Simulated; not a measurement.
# Eu4B2S8, PBE: a self-consistent calculation at fixed positions

Program: an electronic-structure code (development build), plane waves with its own PAW datasets. The cell is disordered. It was generated, and needn't be a real material.

## Input

Lengths are in Å, energies in eV and positions fractional. Keys for the starting density, mixing and convergence are left out.

```yaml
crystal:
  lattice:
    - [7.086812, 0.284971, -0.156537]
    - [0.677922, 6.371697, -0.178674]
    - [-0.154881, -1.019923, 7.498897]
  atoms:
    - { symbol: Eu, position: [0.975945, 0.12553, 0.286524] }
    - { symbol: Eu, position: [0.818462, 0.510363, 0.691424] }
    - { symbol: Eu, position: [0.080357, 0.979302, 0.750365] }
    - { symbol: Eu, position: [0.562571, 0.896384, 0.049857] }
    - { symbol: B, position: [0.247453, 0.254511, 0.05348] }
    - { symbol: B, position: [0.489652, 0.262467, 0.345293] }
    - { symbol: S, position: [0.059984, 0.671914, 0.389004] }
    - { symbol: S, position: [0.351377, 0.570408, 0.204465] }
    - { symbol: S, position: [0.217716, 0.526859, 0.875944] }
    - { symbol: S, position: [0.490919, 0.808313, 0.49526] }
    - { symbol: S, position: [0.69418, 0.328009, 0.014955] }
    - { symbol: S, position: [0.503654, 0.232555, 0.736038] }
    - { symbol: S, position: [0.737337, 0.576047, 0.297984] }
    - { symbol: S, position: [0.241544, 0.392817, 0.547979] }
kpoints:
  mp_grid: { grid: [3, 3, 3], shift: [0.0, 0.5, 0.0] }
magnetization:
  spin_polarized: false
scf:
  occupations: { method: fermi_dirac }
  lower_state_search: "off"
hamiltonian:
  pseudopotentials: { kind: paw }
  xc: pbe
basis:
  ecutwfc: 420
```

## Result

- Free energy: -42565.7470 eV per cell, -3040.4105 eV per atom (its zero depends on the PAW datasets)
- Energy extrapolated to zero smearing: -42563.9603 eV per cell
- Valence electrons: 122
- k-points at the start of the run: 14
- Spin: not polarised

Electrons near each atom are the smooth valence density's integral over a sphere (radii in Å: Eu 1.40, B 1.15, S 1.32). The spheres may overlap, only waves up to 11 Å⁻¹ are summed, and the values aren't ionic charges.

| Atom | Electrons |
|---|---|
| Eu 1 | 14.67 |
| Eu 2 | 14.69 |
| Eu 3 | 14.65 |
| Eu 4 | 14.66 |
| B 5 | 2.22 |
| B 6 | 2.10 |
| S 7 | 5.21 |
| S 8 | 5.16 |
| S 9 | 5.17 |
| S 10 | 5.07 |
| S 11 | 5.20 |
| S 12 | 5.11 |
| S 13 | 5.18 |
| S 14 | 5.21 |

Long-wave Fourier components of the smooth valence density, as its integral over the cell times exp(-iG·r), in electrons:

| h k l | d, Å | Re | Im |
|---|---|---|---|
| 0 0 1 | 7.465 | 0.62 | 3.19 |
| 1 0 0 | 7.016 | 8.11 | 5.11 |
| 0 1 0 | 6.261 | 1.28 | -1.86 |
| 0 1 -1 | 5.222 | 12.0 | 6.88 |
| 1 0 -1 | 5.176 | -17.8 | -3.91 |
| 1 0 1 | 5.051 | -13.1 | 8.84 |
| 1 1 0 | 5.036 | 2.84 | -15.9 |
| 1 1 -1 | 4.487 | -5.01 | 5.57 |
| 0 1 1 | 4.461 | 9.06 | -4.85 |
| 1 -1 0 | 4.376 | 4.44 | 1.46 |
| 1 -1 1 | 3.943 | 21.0 | 8.52 |
| 1 1 1 | 3.920 | -2.74 | 0.61 |
| 0 0 2 | 3.733 | -18.5 | -4.82 |
| 1 -1 -1 | 3.627 | -31.7 | 10.7 |

This state isn't known to be the ground state.
